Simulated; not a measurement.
# In2Sb4S8Br2, PBE: a self-consistent calculation at fixed positions

Program: an electronic-structure code (development build), plane waves with its own PAW datasets. The cell is a slab in vacuum. It was generated, and needn't be a real material.

## Input

Lengths are in Å, energies in eV and positions fractional. Keys for the starting density, mixing and convergence are left out.

```yaml
crystal:
  lattice:
    - [10.138302, 0.0, 0.0]
    - [-4.596128, 10.1176, 0.0]
    - [0.0, 0.0, 20.38620264]
  atoms:
    - { symbol: In, position: [0.048481, 0.454179, 0.58305133] }
    - { symbol: In, position: [0.910129, 0.599063, 0.46476624] }
    - { symbol: Sb, position: [0.285699, 0.244715, 0.52931113] }
    - { symbol: Sb, position: [0.663269, 0.806233, 0.50348672] }
    - { symbol: Sb, position: [0.272752, 0.897157, 0.46953188] }
    - { symbol: Sb, position: [0.625403, 0.14443, 0.57595204] }
    - { symbol: S, position: [0.014652, 0.672166, 0.55232051] }
    - { symbol: S, position: [0.898885, 0.335439, 0.49583764] }
    - { symbol: S, position: [0.485217, 0.931601, 0.57724747] }
    - { symbol: S, position: [0.469246, 0.133955, 0.44810894] }
    - { symbol: S, position: [0.171915, 0.027673, 0.52706871] }
    - { symbol: S, position: [0.799882, 0.013314, 0.50154555] }
    - { symbol: S, position: [0.142525, 0.206222, 0.41694867] }
    - { symbol: S, position: [0.837015, 0.795312, 0.43285954] }
    - { symbol: Br, position: [0.315127, 0.56517, 0.50377774] }
    - { symbol: Br, position: [0.643192, 0.47289, 0.52782064] }
kpoints:
  mp_grid: { grid: [2, 2, 1], shift: [0.0, 0.5, 0.0] }
magnetization:
  spin_polarized: false
scf:
  occupations: { method: fermi_dirac, width: 0.0242 }
  lower_state_search: "off"
hamiltonian:
  pseudopotentials: { kind: paw }
  xc: pbe
efield:
  axis: 3
  dipole_correction: true
  amplitude: 0.087
basis:
  ecutwfc: 420
```

## Result

- Free energy: -49910.4806 eV per cell, -3119.4050 eV per atom (its zero depends on the PAW datasets)
- Energy extrapolated to zero smearing: -49910.4528 eV per cell
- Valence electrons: 148
- k-points at the start of the run: 2
- Spin: not polarised

Electrons near each atom are the smooth valence density's integral over a sphere (radii in Å: In 1.40, Sb 1.40, S 1.32, Br 1.40). The spheres may overlap, only waves up to 11 Å⁻¹ are summed, and the values aren't ionic charges.

| Atom | Electrons |
|---|---|
| In 1 | 11.37 |
| In 2 | 11.66 |
| Sb 3 | 13.01 |
| Sb 4 | 13.28 |
| Sb 5 | 12.88 |
| Sb 6 | 12.98 |
| S 7 | 5.51 |
| S 8 | 5.15 |
| S 9 | 5.37 |
| S 10 | 5.08 |
| S 11 | 5.48 |
| S 12 | 5.37 |
| S 13 | 4.93 |
| S 14 | 5.26 |
| Br 15 | 5.98 |
| Br 16 | 6.01 |

Long-wave Fourier components of the smooth valence density, as its integral over the cell times exp(-iG·r), in electrons:

| h k l | d, Å | Re | Im |
|---|---|---|---|
| 0 0 1 | 20.386 | -139 | 10.1 |
| 0 0 2 | 10.193 | 113 | -17.0 |
| 0 1 0 | 10.118 | 8.68 | -1.50 |
| 1 0 0 | 9.230 | 2.60 | -1.52 |
| 0 1 1 | 9.063 | -0.70 | -2.89 |
| 0 1 -1 | 9.063 | -15.7 | 2.81 |
| 1 -1 0 | 8.892 | -13.7 | -11.3 |
| 1 0 1 | 8.409 | -3.63 | -2.15 |
| 1 0 -1 | 8.409 | -0.28 | 5.17 |
| 1 -1 1 | 8.150 | 6.01 | -0.58 |
| 1 -1 -1 | 8.150 | 16.2 | 22.6 |
| 0 1 2 | 7.181 | -6.85 | 8.87 |
| 0 1 -2 | 7.181 | 20.6 | -0.83 |
| 1 0 2 | 6.842 | 2.90 | 5.02 |

This state isn't known to be the ground state.
